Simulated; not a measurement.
# H8Na2Ga2, PBE: a self-consistent calculation at fixed positions

Program: an electronic-structure code (development build), plane waves with its own PAW datasets. The cell is strained, with displaced atoms. It was generated, and needn't be a real material.

## Input

Lengths are in Å, energies in eV and positions fractional. Keys for the starting density, mixing and convergence are left out.

```yaml
crystal:
  lattice:
    - [3.426737, 3.224285, -0.000155]
    - [3.372876, -3.165699, 0.004767]
    - [-0.004626, 0.005371, -6.794529]
  atoms:
    - { symbol: H, position: [0.176634, 0.176043, 0.752368] }
    - { symbol: H, position: [0.83149, 0.794503, 0.249072] }
    - { symbol: H, position: [0.196757, 0.183356, 0.25057] }
    - { symbol: H, position: [0.799952, 0.838723, 0.742912] }
    - { symbol: H, position: [0.683871, 0.306517, 0.560184] }
    - { symbol: H, position: [0.326677, 0.704766, 0.070515] }
    - { symbol: H, position: [0.317504, 0.687094, 0.428732] }
    - { symbol: H, position: [0.695498, 0.325909, 0.923985] }
    - { symbol: Na, position: [0.353857, 0.649791, 0.739726] }
    - { symbol: Na, position: [0.665536, 0.344588, 0.257151] }
    - { symbol: Ga, position: [0.838813, 0.170879, 0.743856] }
    - { symbol: Ga, position: [0.160949, 0.836347, 0.254845] }
kpoints:
  mp_grid: { grid: [4, 4, 3], shift: [0.0, 0.5, 0.0] }
magnetization:
  spin_polarized: false
scf:
  occupations: { method: fermi_dirac }
  lower_state_search: "off"
hamiltonian:
  pseudopotentials: { kind: paw }
  xc: pbe
basis:
  ecutwfc: 420
```

## Result

- Free energy: -10666.8312 eV per cell, -888.9026 eV per atom (its zero depends on the PAW datasets)
- Energy extrapolated to zero smearing: -10666.8312 eV per cell
- Valence electrons: 52
- k-points at the start of the run: 24
- Spin: not polarised

Electrons near each atom are the smooth valence density's integral over a sphere (radii in Å: H 0.66, Na 1.40, Ga 1.40). The spheres may overlap, only waves up to 11 Å⁻¹ are summed, and the values aren't ionic charges.

| Atom | Electrons |
|---|---|
| H 1 | 0.68 |
| H 2 | 0.69 |
| H 3 | 0.68 |
| H 4 | 0.70 |
| H 5 | 0.71 |
| H 6 | 0.70 |
| H 7 | 0.72 |
| H 8 | 0.71 |
| Na 9 | 8.23 |
| Na 10 | 8.25 |
| Ga 11 | 12.67 |
| Ga 12 | 12.63 |

Long-wave Fourier components of the smooth valence density, as the integral over the cell of the density times exp(-iG·r), in electrons:

| h k l | d, Å | Re | Im |
|---|---|---|---|
| 0 0 1 | 6.795 | -1.77 | -0.04 |
| 1 0 0 | 4.696 | 3.03 | 0.56 |
| 0 1 0 | 4.617 | 2.23 | -0.34 |
| 1 0 1 | 3.864 | -6.68 | -0.76 |
| 1 0 -1 | 3.863 | 6.88 | 0.72 |
| 0 1 -1 | 3.822 | -7.14 | 0.44 |
| 0 1 1 | 3.815 | 7.34 | -0.35 |
| 1 1 0 | 3.399 | 34.2 | -1.28 |
| 0 0 2 | 3.397 | -34.2 | -0.37 |
| 1 -1 0 | 3.195 | -12.8 | 0.12 |
| 1 1 -1 | 3.042 | -1.83 | -0.32 |
| 1 1 1 | 3.038 | -0.98 | -0.12 |
| 1 -1 1 | 2.893 | -26.8 | 0.40 |
| 1 -1 -1 | 2.889 | 27.9 | -0.86 |

This state isn't known to be the ground state.
